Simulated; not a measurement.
# C8Sc6Bi2, r2SCAN: a self-consistent calculation at fixed positions

Program: an electronic-structure code (development build), plane waves with its own PAW datasets. The cell is a slab in vacuum. It was generated, and needn't be a real material.

## Input

Lengths are in Å, energies in eV and positions fractional. Keys for the starting density, mixing and convergence are left out.

```yaml
crystal:
  lattice:
    - [6.075586, 0.0, 0.0]
    - [1.810499, 5.494814, 0.0]
    - [0.0, 0.0, 21.86968929]
  atoms:
    - { symbol: C, position: [0.936561, 0.352326, 0.38866579] }
    - { symbol: C, position: [0.081885, 0.505857, 0.39098247] }
    - { symbol: C, position: [0.078764, 0.012717, 0.53097291] }
    - { symbol: C, position: [0.914769, 0.846496, 0.53434228] }
    - { symbol: C, position: [0.418636, 0.352615, 0.53332199] }
    - { symbol: C, position: [0.578189, 0.510209, 0.53608442] }
    - { symbol: C, position: [0.582696, 0.008964, 0.39200894] }
    - { symbol: C, position: [0.419265, 0.853288, 0.39130406] }
    - { symbol: Sc, position: [0.000566, 0.411127, 0.49769334] }
    - { symbol: Sc, position: [0.002782, 0.939697, 0.42590932] }
    - { symbol: Sc, position: [0.488001, 0.423826, 0.42381166] }
    - { symbol: Sc, position: [0.492832, 0.933223, 0.49670775] }
    - { symbol: Sc, position: [0.754038, 0.181291, 0.61071648] }
    - { symbol: Sc, position: [0.227953, 0.653226, 0.61133421] }
    - { symbol: Bi, position: [0.725463, 0.679601, 0.60945634] }
    - { symbol: Bi, position: [0.277816, 0.140147, 0.60755071] }
kpoints:
  mp_grid: { grid: [3, 4, 1], shift: [0.0, 0.0, 0.0] }
magnetization:
  spin_polarized: false
scf:
  occupations: { method: fermi_dirac, width: 0.0573 }
  lower_state_search: "off"
hamiltonian:
  pseudopotentials: { kind: paw }
  xc: r2scan
efield:
  axis: 3
  dipole_correction: true
basis:
  ecutwfc: 500
```

## Result

- Free energy: -39673.0906 eV per cell, -2479.5682 eV per atom (its zero depends on the PAW datasets)
- Energy extrapolated to zero smearing: -39673.0523 eV per cell
- Valence electrons: 128
- k-points at the start of the run: 7
- Spin: not polarised

Electrons near each atom are the smooth valence density's integral over a sphere (radii in Å: C 1.06, Sc 1.40, Bi 1.40). The spheres may overlap, only waves up to 11 Å⁻¹ are summed, and the values aren't ionic charges.

| Atom | Electrons |
|---|---|
| C 1 | 3.80 |
| C 2 | 3.82 |
| C 3 | 3.87 |
| C 4 | 3.81 |
| C 5 | 3.91 |
| C 6 | 3.94 |
| C 7 | 3.68 |
| C 8 | 3.66 |
| Sc 9 | 9.63 |
| Sc 10 | 9.42 |
| Sc 11 | 9.39 |
| Sc 12 | 9.68 |
| Sc 13 | 9.60 |
| Sc 14 | 9.58 |
| Bi 15 | 13.14 |
| Bi 16 | 13.14 |

Long-wave Fourier components of the smooth valence density, as its integral over the cell times exp(-iG·r), in electrons:

| h k l | d, Å | Re | Im |
|---|---|---|---|
| 0 0 1 | 21.870 | -108 | 15.5 |
| 0 0 2 | 10.935 | 59.4 | -21.9 |
| 0 0 3 | 7.290 | -5.63 | 16.2 |
| 1 0 0 | 5.770 | -2.40 | -1.45 |
| 1 0 1 | 5.580 | 0.99 | -0.30 |
| 1 0 -1 | 5.580 | 2.64 | 3.06 |
| 0 1 0 | 5.495 | 2.08 | -1.15 |
| 0 0 4 | 5.467 | -30.0 | -2.88 |
| 0 1 1 | 5.329 | -3.03 | 1.66 |
| 0 1 -1 | 5.329 | -0.79 | 0.87 |
| 1 0 2 | 5.103 | 0.91 | 1.31 |
| 1 0 -2 | 5.103 | -1.64 | -3.62 |
| 0 1 2 | 4.910 | 3.05 | -1.98 |
| 0 1 -2 | 4.910 | -0.15 | -0.99 |

This state isn't known to be the ground state.
